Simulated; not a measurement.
# Ni2F4, PBE +U: a self-consistent calculation at fixed positions

Program: an electronic-structure code (development build), plane waves with its own PAW datasets. The cell is a known structure type with other elements put in, at an estimated volume. It was generated, and needn't be a real material.

## Input

Lengths are in Å, energies in eV and positions fractional. Keys for the starting density, mixing and convergence are left out.

```yaml
crystal:
  lattice:
    - [4.616055, 0.0, 0.0]
    - [0.0, 4.616055, 0.0]
    - [0.0, 0.0, 3.03437149]
  atoms:
    - { symbol: Ni, position: [0.0, 0.0, 0.0], spin: 2.0 }
    - { symbol: Ni, position: [0.5, 0.5, 0.5], spin: -2.0 }
    - { symbol: F, position: [0.304, 0.304, 0.0] }
    - { symbol: F, position: [0.696, 0.696, 0.0] }
    - { symbol: F, position: [0.804, 0.196, 0.5] }
    - { symbol: F, position: [0.196, 0.804, 0.5] }
kpoints:
  mp_grid: { grid: [4, 4, 6], shift: [0.5, 0.5, 0.5] }
magnetization:
  spin_polarized: true
scf:
  occupations: { method: fermi_dirac }
hamiltonian:
  pseudopotentials: { kind: paw }
  xc: pbe
  hubbard:
    projectors: all-electron-ortho-atomic
    sites: [{ species: Ni, l: d, u_eff: 3.31 }]
basis:
  ecutwfc: 420
```

## Result

- Free energy: -14911.0195 eV per cell, -2485.1699 eV per atom (its zero depends on the PAW datasets)
- Energy extrapolated to zero smearing: -14911.0195 eV per cell
- Valence electrons: 64
- k-points at the start of the run: 18
- Spin: collinear
- Total spin moment of the cell: about 0.0 μB

Electrons near each atom are the smooth valence density's integral over a sphere (radii in Å: Ni 1.38, F 0.96). The spheres may overlap, only waves up to 11 Å⁻¹ are summed, and the values aren't ionic charges. The spin moments are the program's own, from other spheres that don't overlap.

| Atom | Electrons | Spin moment, μB |
|---|---|---|
| Ni 1 | 17.74 | 1.69 |
| Ni 2 | 17.74 | -1.69 |
| F 3 | 6.75 | -0.04 |
| F 4 | 6.75 | -0.04 |
| F 5 | 6.75 | 0.04 |
| F 6 | 6.75 | 0.04 |

Long-wave Fourier components of the smooth valence density, as its integral over the cell times exp(-iG·r), in electrons:

| h k l | d, Å | Re | Im |
|---|---|---|---|
| 1 1 0 | 3.264 | 30.2 | 0.00 |
| 1 -1 0 | 3.264 | 30.2 | 0.00 |
| 0 1 1 | 2.536 | 18.1 | 0.00 |
| 0 1 -1 | 2.536 | 18.1 | 0.00 |
| 1 0 1 | 2.536 | 18.1 | 0.00 |
| 1 0 -1 | 2.536 | 18.1 | 0.00 |
| 0 2 0 | 2.308 | 9.08 | 0.00 |
| 2 0 0 | 2.308 | 9.08 | 0.00 |
| 1 1 1 | 2.222 | -15.8 | 0.00 |
| 1 1 -1 | 2.222 | -15.8 | 0.00 |
| 1 -1 1 | 2.222 | 15.8 | 0.00 |
| 1 -1 -1 | 2.222 | 15.8 | 0.00 |
| 1 2 0 | 2.064 | 9.78 | 0.00 |
| 1 -2 0 | 2.064 | -9.78 | 0.00 |

This state isn't known to be the ground state.
